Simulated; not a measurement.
# HoB2Co3, PBE: a self-consistent calculation at fixed positions

Program: an electronic-structure code (development build), plane waves with its own PAW datasets. The cell is a known structure type with other elements put in, then strained and with its atoms displaced. It was generated, and needn't be a real material.

## Input

Lengths are in Å, energies in eV and positions fractional. Keys for the starting density, mixing and convergence are left out.

```yaml
crystal:
  lattice:
    - [2.469653, 4.427004, -0.019782]
    - [-2.490353, 4.438955, -0.106048]
    - [0.052111, -0.043885, 2.946369]
  atoms:
    - { symbol: Ho, position: [0.986721, 0.017397, 0.987057] }
    - { symbol: B, position: [0.317485, 0.342992, 0.001054] }
    - { symbol: B, position: [0.664081, 0.654834, 0.025103] }
    - { symbol: Co, position: [0.491799, 0.515469, 0.467018] }
    - { symbol: Co, position: [0.499013, 0.988413, 0.49327] }
    - { symbol: Co, position: [0.975333, 0.548299, 0.48621] }
kpoints:
  mp_grid: { grid: [4, 4, 6], shift: [0.0, 0.0, 0.0] }
magnetization:
  spin_polarized: false
scf:
  occupations: { method: fermi_dirac }
  lower_state_search: "off"
hamiltonian:
  pseudopotentials: { kind: paw }
  xc: pbe
basis:
  ecutwfc: 420
```

## Result

- Free energy: -27009.3702 eV per cell, -4501.5617 eV per atom (its zero depends on the PAW datasets)
- Energy extrapolated to zero smearing: -27008.9975 eV per cell
- Valence electrons: 78
- k-points at the start of the run: 52
- Spin: not polarised

Electrons near each atom are the smooth valence density's integral over a sphere (radii in Å: Ho 1.40, B 1.15, Co 1.39). The spheres may overlap, only waves up to 11 Å⁻¹ are summed, and the values aren't ionic charges.

| Atom | Electrons |
|---|---|
| Ho 1 | 19.13 |
| B 2 | 2.97 |
| B 3 | 3.30 |
| Co 4 | 17.42 |
| Co 5 | 17.37 |
| Co 6 | 17.50 |

Long-wave Fourier components of the smooth valence density, as its integral over the cell times exp(-iG·r), in electrons:

| h k l | d, Å | Re | Im |
|---|---|---|---|
| 1 1 0 | 4.431 | 0.27 | -0.24 |
| 0 1 0 | 4.334 | 0.32 | 5.03 |
| 1 0 0 | 4.319 | -0.11 | 2.70 |
| 0 0 1 | 2.944 | -21.1 | -3.39 |
| 1 2 0 | 2.542 | 1.38 | -6.54 |
| 2 1 0 | 2.534 | 2.29 | 1.76 |
| 0 1 -1 | 2.488 | 20.2 | -10.4 |
| 1 1 -1 | 2.486 | 22.2 | -0.78 |
| 1 -1 0 | 2.479 | 3.05 | -0.26 |
| 1 0 1 | 2.451 | 21.8 | 2.68 |
| 1 1 1 | 2.420 | 21.6 | -0.47 |
| 1 0 -1 | 2.414 | 21.4 | -3.01 |
| 0 1 1 | 2.386 | 21.2 | -2.62 |
| 2 2 0 | 2.216 | 40.2 | -2.95 |

This state isn't known to be the ground state.
